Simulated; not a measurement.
# Ca2Hg4As4, r2SCAN: a self-consistent calculation at fixed positions

Program: an electronic-structure code (development build), plane waves with its own PAW datasets. The cell is a known structure type with other elements put in, at an estimated volume. It was generated, and needn't be a real material.

## Input

Lengths are in Å, energies in eV and positions fractional. Keys for the starting density, mixing and convergence are left out.

```yaml
crystal:
  lattice:
    - [2.034969, 3.524665, 0.0]
    - [-2.034969, 3.524665, 0.0]
    - [0.0, 0.0, 17.615484]
  atoms:
    - { symbol: Ca, position: [0.0, 0.0, 0.5] }
    - { symbol: Ca, position: [0.0, 0.0, 0.0] }
    - { symbol: Hg, position: [0.6667, 0.6666, 0.32934] }
    - { symbol: Hg, position: [0.3334, 0.3333, 0.82934] }
    - { symbol: Hg, position: [0.6667, 0.6666, 0.17066] }
    - { symbol: Hg, position: [0.3333, 0.3333, 0.67066] }
    - { symbol: As, position: [0.3333, 0.3334, 0.39679] }
    - { symbol: As, position: [0.6666, 0.6667, 0.89679] }
    - { symbol: As, position: [0.3333, 0.3334, 0.10321] }
    - { symbol: As, position: [0.6667, 0.6667, 0.60321] }
kpoints:
  mp_grid: { grid: [5, 5, 1], shift: [0.0, 0.0, 0.5] }
magnetization:
  spin_polarized: false
scf:
  occupations: { method: fermi_dirac, width: 0.017 }
  lower_state_search: "off"
hamiltonian:
  pseudopotentials: { kind: paw }
  xc: r2scan
basis:
  ecutwfc: 500
```

## Result

- Free energy: -78415.4460 eV per cell, -7841.5446 eV per atom (its zero depends on the PAW datasets)
- Energy extrapolated to zero smearing: -78415.4387 eV per cell
- Valence electrons: 160
- k-points at the start of the run: 9
- Spin: not polarised

Electrons near each atom are the smooth valence density's integral over a sphere (radii in Å: Ca 1.40, Hg 1.40, As 1.40). The spheres may overlap, only waves up to 11 Å⁻¹ are summed, and the values aren't ionic charges.

| Atom | Electrons |
|---|---|
| Ca 1 | 8.45 |
| Ca 2 | 8.45 |
| Hg 3 | 18.65 |
| Hg 4 | 18.65 |
| Hg 5 | 18.65 |
| Hg 6 | 18.65 |
| As 7 | 14.16 |
| As 8 | 14.16 |
| As 9 | 14.16 |
| As 10 | 14.16 |

Long-wave Fourier components of the smooth valence density, as its integral over the cell times exp(-iG·r), in electrons:

| h k l | d, Å | Re | Im |
|---|---|---|---|
| 0 0 2 | 8.808 | -7.31 | 0.00 |
| 0 0 4 | 4.404 | -53.3 | 0.00 |
| 0 1 0 | 3.525 | -37.7 | 0.00 |
| 1 0 0 | 3.525 | -37.7 | 0.00 |
| 1 1 0 | 3.525 | -37.7 | 0.00 |
| 0 1 1 | 3.456 | 19.2 | 0.02 |
| 0 1 -1 | 3.456 | -19.2 | -0.02 |
| 1 0 1 | 3.456 | 19.2 | -0.01 |
| 1 0 -1 | 3.456 | -19.2 | 0.01 |
| 1 1 1 | 3.456 | -19.2 | -0.01 |
| 1 1 -1 | 3.456 | 19.2 | 0.01 |
| 0 1 2 | 3.272 | 20.7 | 0.01 |
| 0 1 -2 | 3.272 | 20.7 | 0.01 |
| 1 0 2 | 3.272 | 20.7 | -0.01 |

This state isn't known to be the ground state.
